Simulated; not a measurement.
# CaF6Ti, r2SCAN +U: a self-consistent calculation at fixed positions

Program: an electronic-structure code (development build), plane waves with its own PAW datasets. The cell matches entry 1533036 of the Crystallography Open Database, at 1.049 times its volume per atom.

## Input

Lengths are in Å, energies in eV and positions fractional. Keys for the starting density, mixing and convergence are left out.

```yaml
crystal:
  lattice:
    - [2.9317647, 1.69265087, 4.78754991]
    - [-2.9317647, 1.69265087, 4.78754991]
    - [0.0, -3.3853119, 4.78754991]
  atoms:
    - { symbol: Ca, position: [0.5, 0.5, 0.5] }
    - { symbol: F, position: [0.234, 0.724, 0.234] }
    - { symbol: F, position: [0.234, 0.234, 0.724] }
    - { symbol: F, position: [0.724, 0.234, 0.234] }
    - { symbol: F, position: [0.766, 0.276, 0.766] }
    - { symbol: F, position: [0.276, 0.766, 0.766] }
    - { symbol: F, position: [0.766, 0.766, 0.276] }
    - { symbol: Ti, position: [0.0, 0.0, 0.0] }
kpoints:
  mp_grid: { grid: [4, 4, 4], shift: [0.0, 0.0, 0.0] }
magnetization:
  spin_polarized: false
scf:
  occupations: { method: fermi_dirac }
hamiltonian:
  pseudopotentials: { kind: paw }
  xc: r2scan
  hubbard:
    projectors: all-electron-ortho-atomic
    sites: [{ species: Ti, l: d, u_eff: 6.47 }]
basis:
  ecutwfc: 500
```

## Result

- Free energy: -9192.6925 eV per cell, -1149.0866 eV per atom (its zero depends on the PAW datasets)
- Energy extrapolated to zero smearing: -9192.6925 eV per cell
- Valence electrons: 64
- k-points at the start of the run: 13
- Spin: not polarised

Electrons near each atom are the smooth valence density's integral over a sphere (radii in Å: Ca 1.40, F 0.96, Ti 1.40). The spheres may overlap, only waves up to 11 Å⁻¹ are summed, and the values aren't ionic charges.

| Atom | Electrons |
|---|---|
| Ca 1 | 8.60 |
| F 2 | 6.76 |
| F 3 | 6.76 |
| F 4 | 6.76 |
| F 5 | 6.76 |
| F 6 | 6.76 |
| F 7 | 6.76 |
| Ti 8 | 11.28 |

Eigenvalues of the Hubbard occupation matrices (for one spin):

- Ti 8 3d: 0.10 0.11 0.11 0.25 0.25

Long-wave Fourier components of the smooth valence density, as the integral over the cell of the density times exp(-iG·r), in electrons:

| h k l | d, Å | Re | Im |
|---|---|---|---|
| 0 0 1 | 4.788 | 1.98 | 0.00 |
| 1 0 0 | 4.788 | 1.98 | 0.00 |
| 0 1 0 | 4.788 | 1.98 | 0.00 |
| 1 1 1 | 4.787 | 15.5 | 0.00 |
| 1 0 1 | 4.146 | 27.2 | 0.00 |
| 0 1 1 | 4.146 | 27.2 | 0.00 |
| 1 1 0 | 4.146 | 27.2 | 0.00 |
| 1 -1 0 | 2.932 | 1.34 | 0.00 |
| 0 1 -1 | 2.932 | 1.34 | 0.00 |
| 1 0 -1 | 2.932 | 1.34 | 0.00 |
| 1 1 2 | 2.932 | 2.24 | 0.00 |
| 2 1 1 | 2.932 | 2.24 | 0.00 |
| 1 2 1 | 2.932 | 2.24 | 0.00 |
| 1 -1 1 | 2.500 | -2.44 | 0.00 |

This state isn't known to be the ground state.
